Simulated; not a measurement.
# Li4Co2Sn2S8, PBE: a self-consistent calculation at fixed positions

Program: an electronic-structure code (development build), plane waves with its own PAW datasets. The cell matches entry 4342512 of the Crystallography Open Database, at 1.046 times its volume per atom.

## Input

Lengths are in Å, energies in eV and positions fractional. Keys for the starting density, mixing and convergence are left out.

```yaml
crystal:
  lattice:
    - [6.438464, 0.0, 0.0]
    - [0.0, 6.819298, 0.0]
    - [0.001685, 0.0, 8.059651]
  atoms:
    - { symbol: Li, position: [0.296, 0.1626, 0.447] }
    - { symbol: Li, position: [0.796, 0.8374, 0.947] }
    - { symbol: Li, position: [0.308, 0.66, 0.207] }
    - { symbol: Li, position: [0.808, 0.34, 0.707] }
    - { symbol: Co, position: [0.7995, 0.32729, 0.2065] }
    - { symbol: Co, position: [0.2995, 0.67271, 0.7065] }
    - { symbol: Sn, position: [0.29901, 0.17253, 0.95221] }
    - { symbol: Sn, position: [0.79901, 0.82747, 0.45221] }
    - { symbol: S, position: [0.4287, 0.3297, 0.1985] }
    - { symbol: S, position: [0.9287, 0.6703, 0.6985] }
    - { symbol: S, position: [0.9231, 0.183, 0.9564] }
    - { symbol: S, position: [0.4231, 0.817, 0.4564] }
    - { symbol: S, position: [0.4177, 0.837, 0.9502] }
    - { symbol: S, position: [0.9177, 0.163, 0.4502] }
    - { symbol: S, position: [0.424, 0.342, 0.7082] }
    - { symbol: S, position: [0.924, 0.658, 0.2082] }
kpoints:
  mp_grid: { grid: [3, 3, 3], shift: [0.0, 0.0, 0.5] }
magnetization:
  spin_polarized: false
scf:
  occupations: { method: fermi_dirac }
  lower_state_search: "off"
hamiltonian:
  pseudopotentials: { kind: paw }
  xc: pbe
basis:
  ecutwfc: 420
```

## Result

- Free energy: -30345.0184 eV per cell, -1896.5637 eV per atom (its zero depends on the PAW datasets)
- Energy extrapolated to zero smearing: -30344.6417 eV per cell
- Valence electrons: 122
- k-points at the start of the run: 10
- Spin: not polarised

Electrons near each atom are the smooth valence density's integral over a sphere (radii in Å: Li 1.40, Co 1.39, Sn 1.40, S 1.32). The spheres may overlap, only waves up to 11 Å⁻¹ are summed, and the values aren't ionic charges.

| Atom | Electrons |
|---|---|
| Li 1 | 2.75 |
| Li 2 | 2.75 |
| Li 3 | 2.84 |
| Li 4 | 2.84 |
| Co 5 | 16.32 |
| Co 6 | 16.32 |
| Sn 7 | 12.37 |
| Sn 8 | 12.37 |
| S 9 | 5.36 |
| S 10 | 5.36 |
| S 11 | 5.35 |
| S 12 | 5.35 |
| S 13 | 5.34 |
| S 14 | 5.34 |
| S 15 | 5.32 |
| S 16 | 5.32 |

Long-wave Fourier components of the smooth valence density, as its integral over the cell times exp(-iG·r), in electrons:

| h k l | d, Å | Re | Im |
|---|---|---|---|
| 0 1 0 | 6.819 | -4.47 | 0.00 |
| 0 1 1 | 5.206 | -17.7 | -22.4 |
| 0 1 -1 | 5.206 | 17.7 | -22.4 |
| 1 0 1 | 5.031 | 25.1 | -18.7 |
| 1 0 -1 | 5.030 | -31.9 | -0.61 |
| 1 1 0 | 4.681 | 7.40 | -2.68 |
| 1 -1 0 | 4.681 | -7.40 | 2.68 |
| 1 1 1 | 4.048 | -11.7 | -7.13 |
| 1 -1 1 | 4.048 | -11.7 | -7.13 |
| 1 1 -1 | 4.048 | 4.82 | -12.3 |
| 1 -1 -1 | 4.048 | 4.82 | -12.3 |
| 0 0 2 | 4.030 | -8.18 | -3.08 |
| 0 1 2 | 3.469 | 31.8 | 20.7 |
| 0 1 -2 | 3.469 | 31.8 | -20.7 |

This state isn't known to be the ground state.
